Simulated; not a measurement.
# Te2O4La4, a composed functional: a self-consistent calculation at fixed positions

Program: an electronic-structure code (development build), plane waves with its own PAW datasets. The cell is strained, with displaced atoms. It was generated, and needn't be a real material.

## Input

Lengths are in Å, energies in eV and positions fractional. Keys for the starting density, mixing and convergence are left out.

```yaml
crystal:
  lattice:
    - [-0.127535, 8.088712, 0.069744]
    - [4.042076, -0.063767, 0.053558]
    - [1.904097, 1.934913, -6.565749]
  atoms:
    - { symbol: Te, position: [0.000243, 0.001214, 0.999481] }
    - { symbol: Te, position: [0.506401, 0.99898, 0.003814] }
    - { symbol: O, position: [0.129462, 0.763895, 0.499052] }
    - { symbol: O, position: [0.623568, 0.751941, 0.498158] }
    - { symbol: O, position: [0.375933, 0.253883, 0.499401] }
    - { symbol: O, position: [0.87854, 0.25395, 0.493553] }
    - { symbol: La, position: [0.176093, 0.340734, 0.315202] }
    - { symbol: La, position: [0.670182, 0.331972, 0.319233] }
    - { symbol: La, position: [0.334439, 0.662561, 0.682818] }
    - { symbol: La, position: [0.826404, 0.648694, 0.680969] }
kpoints:
  mp_grid: { grid: [3, 5, 3], shift: [0.0, 0.5, 0.5] }
magnetization:
  spin_polarized: false
scf:
  occupations: { method: fermi_dirac, width: 0.0258 }
  lower_state_search: "off"
hamiltonian:
  pseudopotentials: { kind: paw }
  xc: { exchange: { rpw86: 0.66, rpbe: 0.34 }, correlation: pbe }
basis:
  ecutwfc: 420
```

## Result

- Free energy: -41504.4873 eV per cell, -4150.4487 eV per atom (its zero depends on the PAW datasets)
- Energy extrapolated to zero smearing: -41504.4873 eV per cell
- Valence electrons: 100
- k-points at the start of the run: 23
- Spin: not polarised

Electrons near each atom are the smooth valence density's integral over a sphere (radii in Å: Te 1.40, O 0.95, La 1.40). The spheres may overlap, only waves up to 11 Å⁻¹ are summed, and the values aren't ionic charges.

| Atom | Electrons |
|---|---|
| Te 1 | 14.22 |
| Te 2 | 14.24 |
| O 3 | 5.73 |
| O 4 | 5.76 |
| O 5 | 5.75 |
| O 6 | 5.74 |
| La 7 | 8.30 |
| La 8 | 8.32 |
| La 9 | 8.31 |
| La 10 | 8.29 |

Long-wave Fourier components of the smooth valence density, as the integral over the cell of the density times exp(-iG·r), in electrons:

| h k l | d, Å | Re | Im |
|---|---|---|---|
| 1 0 0 | 7.769 | -0.75 | 0.41 |
| 0 0 1 | 6.607 | -8.78 | -0.70 |
| 1 0 1 | 5.905 | 0.25 | 0.61 |
| 1 0 -1 | 4.460 | 0.45 | 0.38 |
| 0 1 0 | 3.892 | 10.9 | -0.36 |
| 2 0 0 | 3.885 | 10.4 | -0.69 |
| 2 0 1 | 3.847 | 10.7 | -0.94 |
| 0 1 1 | 3.835 | 10.0 | -0.56 |
| 1 -1 0 | 3.634 | -0.06 | 0.46 |
| 1 1 1 | 3.522 | 0.51 | 1.13 |
| 1 0 2 | 3.398 | -0.06 | 1.14 |
| 1 -1 -1 | 3.361 | -0.33 | 0.50 |
| 1 1 0 | 3.344 | 0.41 | -0.42 |
| 0 0 2 | 3.304 | 27.4 | 0.11 |

This state isn't known to be the ground state.
